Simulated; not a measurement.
# BaS2Tl, PBE: a self-consistent calculation at fixed positions

Program: an electronic-structure code (development build), plane waves with its own PAW datasets. The cell is a known structure type with other elements put in, then strained and with its atoms displaced. It was generated, and needn't be a real material.

## Input

Lengths are in Å, energies in eV and positions fractional. Keys for the starting density, mixing and convergence are left out.

```yaml
crystal:
  lattice:
    - [2.133475, 3.493071, -0.029524]
    - [-1.994193, 3.412656, -0.053819]
    - [-1.994667, 1.019733, 7.853307]
  atoms:
    - { symbol: Ba, position: [0.964728, 0.038641, 0.980596] }
    - { symbol: S, position: [0.328813, 0.441485, 0.810633] }
    - { symbol: S, position: [0.716597, 0.540979, 0.215224] }
    - { symbol: Tl, position: [0.570804, 0.019172, 0.487424] }
kpoints:
  mp_grid: { grid: [5, 5, 3], shift: [0.5, 0.0, 0.5] }
magnetization:
  spin_polarized: false
scf:
  occupations: { method: fermi_dirac }
  lower_state_search: "off"
hamiltonian:
  pseudopotentials: { kind: paw }
  xc: pbe
basis:
  ecutwfc: 420
```

## Result

- Free energy: -19199.9696 eV per cell, -4799.9924 eV per atom (its zero depends on the PAW datasets)
- Energy extrapolated to zero smearing: -19199.8971 eV per cell
- Valence electrons: 35
- k-points at the start of the run: 38
- Spin: not polarised

Electrons near each atom are the smooth valence density's integral over a sphere (radii in Å: Ba 1.40, S 1.32, Tl 1.40). The spheres may overlap, only waves up to 11 Å⁻¹ are summed, and the values aren't ionic charges.

| Atom | Electrons |
|---|---|
| Ba 1 | 7.62 |
| S 2 | 5.41 |
| S 3 | 5.22 |
| Tl 4 | 11.11 |

Long-wave Fourier components of the smooth valence density, as its integral over the cell times exp(-iG·r), in electrons:

| h k l | d, Å | Re | Im |
|---|---|---|---|
| 0 0 1 | 7.877 | -0.12 | -0.17 |
| 0 0 2 | 3.939 | 7.35 | 3.64 |
| 1 0 0 | 3.562 | -5.29 | 4.77 |
| 1 0 -1 | 3.449 | 4.60 | -3.10 |
| 0 1 1 | 3.432 | -3.48 | -0.24 |
| 1 1 0 | 3.426 | -2.05 | 4.11 |
| 0 1 0 | 3.359 | 5.71 | -2.27 |
| 1 1 1 | 3.291 | 5.04 | -2.14 |
| 1 0 1 | 3.075 | 14.3 | -2.41 |
| 1 1 -1 | 3.011 | 14.2 | -4.65 |
| 0 1 2 | 2.969 | 15.2 | -0.31 |
| 1 0 -2 | 2.868 | -3.49 | 3.65 |
| 0 1 -1 | 2.833 | -6.21 | -0.20 |
| 1 1 2 | 2.755 | -5.55 | 3.81 |

This state isn't known to be the ground state.
